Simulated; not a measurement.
# Ta2O6SrNLi2, a composed functional: a self-consistent calculation at fixed positions

Program: an electronic-structure code (development build), plane waves with its own PAW datasets. The cell is a crystal's, with a point defect. It was generated, and needn't be a real material.

## Input

Lengths are in Å, energies in eV and positions fractional. Keys for the starting density, mixing and convergence are left out.

```yaml
crystal:
  lattice:
    - [-0.018554, 3.99182, -0.014939]
    - [4.040404, -0.018554, 0.010859]
    - [1.985907, 2.021051, -9.116808]
  atoms:
    - { symbol: Ta, position: [0.382184, 0.387896, 0.226117] }
    - { symbol: Ta, position: [0.614197, 0.623536, 0.766968] }
    - { symbol: O, position: [0.280251, 0.281141, 0.440265] }
    - { symbol: O, position: [0.726251, 0.717353, 0.566906] }
    - { symbol: O, position: [0.606247, 0.105704, 0.79581] }
    - { symbol: O, position: [0.105624, 0.601434, 0.798824] }
    - { symbol: O, position: [0.405408, 0.898623, 0.204618] }
    - { symbol: O, position: [0.889936, 0.395446, 0.204944] }
    - { symbol: Sr, position: [0.00553, 0.993379, 0.998851] }
    - { symbol: "N", position: [0.502369, 0.500003, 0.002397] }
    - { symbol: Li, position: [0.751476, 0.260013, 0.503589] }
    - { symbol: Li, position: [0.259061, 0.756532, 0.501019] }
kpoints:
  mp_grid: { grid: [5, 5, 2], shift: [0.0, 0.0, 0.5] }
magnetization:
  spin_polarized: false
scf:
  occupations: { method: fermi_dirac, width: 0.0251 }
  lower_state_search: "off"
hamiltonian:
  pseudopotentials: { kind: paw }
  xc:
    exchange: { pbe: { weight: 1.0, kappa: 0.454, mu: 0.1912 } }
    correlation: { pbe: { weight: 1.0, beta: 0.0673 } }
basis:
  ecutwfc: 420
```

## Result

- Free energy: -27456.4340 eV per cell, -2288.0362 eV per atom (its zero depends on the PAW datasets)
- Energy extrapolated to zero smearing: -27456.4248 eV per cell
- Valence electrons: 83
- k-points at the start of the run: 25
- Spin: not polarised

Electrons near each atom are the smooth valence density's integral over a sphere (radii in Å: Ta 1.40, O 0.95, Sr 1.40, N 1.02, Li 1.40). The spheres may overlap, only waves up to 11 Å⁻¹ are summed, and the values aren't ionic charges.

| Atom | Electrons |
|---|---|
| Ta 1 | 11.82 |
| Ta 2 | 11.95 |
| O 3 | 5.70 |
| O 4 | 5.78 |
| O 5 | 5.72 |
| O 6 | 5.74 |
| O 7 | 5.72 |
| O 8 | 5.74 |
| Sr 9 | 8.07 |
| N 10 | 4.82 |
| Li 11 | 3.11 |
| Li 12 | 3.10 |

Long-wave Fourier components of the smooth valence density, as its integral over the cell times exp(-iG·r), in electrons:

| h k l | d, Å | Re | Im |
|---|---|---|---|
| 0 0 1 | 9.114 | 7.20 | 0.32 |
| 0 0 2 | 4.557 | -12.3 | -1.01 |
| 0 1 0 | 3.949 | -12.4 | 0.46 |
| 0 1 1 | 3.940 | -12.6 | 0.51 |
| 1 0 1 | 3.905 | -12.4 | 0.00 |
| 1 0 0 | 3.893 | -12.4 | 0.13 |
| 0 1 -1 | 3.373 | 15.1 | -0.06 |
| 0 1 2 | 3.356 | 14.4 | 0.25 |
| 1 0 2 | 3.348 | 15.6 | 0.00 |
| 1 0 -1 | 3.325 | 14.4 | -0.48 |
| 0 0 3 | 3.038 | -17.7 | 0.26 |
| 1 -1 0 | 2.853 | 7.61 | 0.08 |
| 1 1 1 | 2.826 | 7.52 | 0.30 |
| 1 -1 1 | 2.730 | -0.47 | 0.18 |

This state isn't known to be the ground state.
